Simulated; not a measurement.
# CuO2Ca2Br2, revPBE with spin-orbit coupling: a self-consistent calculation at fixed positions

Program: an electronic-structure code (development build), plane waves with its own PAW datasets. The cell matches entry 2002175 of the Crystallography Open Database, at 0.999 times its volume per atom.

## Input

Lengths are in Å, energies in eV and positions fractional. Keys for the starting density, mixing and convergence are left out.

```yaml
crystal:
  lattice:
    - [0.0, 3.873331, 0.0]
    - [3.873331, 0.0, 0.0]
    - [1.936665, 1.936665, -8.628281]
  atoms:
    - { symbol: Cu, position: [0.0, 0.0, 0.0] }
    - { symbol: O, position: [0.5, 0.0, 0.0] }
    - { symbol: O, position: [0.0, 0.5, 0.0] }
    - { symbol: Ca, position: [0.4097, 0.4097, 0.1806] }
    - { symbol: Ca, position: [0.5903, 0.5903, 0.8194] }
    - { symbol: Br, position: [0.1707, 0.1707, 0.6586] }
    - { symbol: Br, position: [0.8293, 0.8293, 0.3414] }
kpoints:
  mp_grid: { grid: [5, 5, 2], shift: [0.0, 0.0, 0.0] }
magnetization:
  noncollinear: true
  spin_orbit: true
scf:
  occupations: { method: fermi_dirac }
hamiltonian:
  pseudopotentials: { kind: paw_fr }
  xc: revpbe
basis:
  ecutwfc: 420
```

## Result

- Free energy: -16990.7538 eV per cell, -2427.2505 eV per atom (its zero depends on the PAW datasets)
- Energy extrapolated to zero smearing: -16990.7443 eV per cell
- Valence electrons: 65
- k-points at the start of the run: 18
- Spin: spinor wavefunctions, with every site's spin moment under 0.01 μB

Electrons near each atom are the smooth valence density's integral over a sphere (radii in Å: Cu 1.40, O 0.95, Ca 1.40, Br 1.40). The spheres may overlap, only waves up to 11 Å⁻¹ are summed, and the values aren't ionic charges.

| Atom | Electrons |
|---|---|
| Cu 1 | 19.24 |
| O 2 | 5.70 |
| O 3 | 5.70 |
| Ca 4 | 8.47 |
| Ca 5 | 8.47 |
| Br 6 | 6.13 |
| Br 7 | 6.13 |

Long-wave Fourier components of the smooth valence density, as its integral over the cell times exp(-iG·r), in electrons:

| h k l | d, Å | Re | Im |
|---|---|---|---|
| 0 0 1 | 8.628 | 30.7 | 0.00 |
| 0 0 2 | 4.314 | 14.1 | 0.00 |
| 0 1 0 | 3.779 | 8.52 | 0.00 |
| 0 1 1 | 3.779 | 8.52 | 0.00 |
| 1 0 0 | 3.779 | 8.52 | 0.00 |
| 1 0 1 | 3.779 | 8.52 | 0.00 |
| 0 1 2 | 3.213 | 9.82 | 0.00 |
| 1 0 2 | 3.213 | 9.82 | 0.00 |
| 0 1 -1 | 3.213 | 9.82 | 0.00 |
| 1 0 -1 | 3.213 | 9.82 | 0.00 |
| 0 0 3 | 2.876 | 17.6 | 0.00 |
| 1 1 1 | 2.739 | 20.5 | 0.00 |
| 1 -1 0 | 2.739 | 20.5 | 0.00 |
| 1 1 2 | 2.611 | 7.33 | 0.00 |

This state isn't known to be the ground state.
